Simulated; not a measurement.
# Bi6Ba4, a composed functional: a self-consistent calculation at fixed positions

Program: an electronic-structure code (development build), plane waves with its own PAW datasets. The cell is a crystal's, with a point defect. It was generated, and needn't be a real material.

## Input

Lengths are in Å, energies in eV and positions fractional. Keys for the starting density, mixing and convergence are left out.

```yaml
crystal:
  lattice:
    - [-2.384741, 3.887981, 4.898558]
    - [9.398366, 0.057341, -0.113763]
    - [2.432275, 3.96042, -4.933588]
  atoms:
    - { symbol: Bi, position: [0.006667, 0.001444, 0.000247] }
    - { symbol: Bi, position: [0.99746, 0.496667, 0.000543] }
    - { symbol: Bi, position: [0.702474, 0.248518, 0.706402] }
    - { symbol: Bi, position: [0.700454, 0.748264, 0.703249] }
    - { symbol: Ba, position: [0.29308, 0.248399, 0.294833] }
    - { symbol: Bi, position: [0.298925, 0.759713, 0.293746] }
    - { symbol: Ba, position: [0.722871, 0.108188, 0.266624] }
    - { symbol: Ba, position: [0.720975, 0.61378, 0.275607] }
    - { symbol: Ba, position: [0.278734, 0.384216, 0.725642] }
    - { symbol: Bi, position: [0.27236, 0.887715, 0.721286] }
kpoints:
  mp_grid: { grid: [3, 2, 3], shift: [0.5, 0.0, 0.0] }
magnetization:
  spin_polarized: false
scf:
  occupations: { method: fermi_dirac }
  lower_state_search: "off"
hamiltonian:
  pseudopotentials: { kind: paw }
  xc: { exchange: r2scan, correlation: pbe }
basis:
  ecutwfc: 500
```

## Result

- Free energy: -98314.8321 eV per cell, -9831.4832 eV per atom (its zero depends on the PAW datasets)
- Energy extrapolated to zero smearing: -98314.7383 eV per cell
- Valence electrons: 130
- k-points at the start of the run: 10
- Spin: not polarised

Electrons near each atom are the smooth valence density's integral over a sphere (radii in Å: Bi 1.40, Ba 1.40). The spheres may overlap, only waves up to 11 Å⁻¹ are summed, and the values aren't ionic charges.

| Atom | Electrons |
|---|---|
| Bi 1 | 12.89 |
| Bi 2 | 12.88 |
| Bi 3 | 12.97 |
| Bi 4 | 12.85 |
| Ba 5 | 7.52 |
| Bi 6 | 12.88 |
| Ba 7 | 7.41 |
| Ba 8 | 7.39 |
| Ba 9 | 7.41 |
| Bi 10 | 12.69 |

Long-wave Fourier components of the smooth valence density, as its integral over the cell times exp(-iG·r), in electrons:

| h k l | d, Å | Re | Im |
|---|---|---|---|
| 0 1 0 | 8.390 | 5.22 | 8.29 |
| 0 0 1 | 6.145 | 7.42 | 10.1 |
| 1 0 0 | 6.093 | 6.25 | -0.51 |
| 0 1 1 | 5.824 | 1.36 | -0.02 |
| 1 -1 0 | 5.739 | -8.75 | -2.71 |
| 1 -1 -1 | 5.415 | -3.27 | -0.78 |
| 1 0 -1 | 4.886 | 35.2 | 1.92 |
| 0 1 -1 | 4.390 | -2.94 | -5.83 |
| 1 1 0 | 4.388 | 7.39 | -7.86 |
| 1 -2 -1 | 4.274 | -11.9 | 3.60 |
| 0 2 0 | 4.195 | -11.7 | 6.05 |
| 0 2 1 | 4.052 | 6.37 | -5.92 |
| 1 -2 0 | 4.010 | 4.28 | -5.19 |
| 1 0 1 | 3.924 | 15.9 | -2.88 |

This state isn't known to be the ground state.
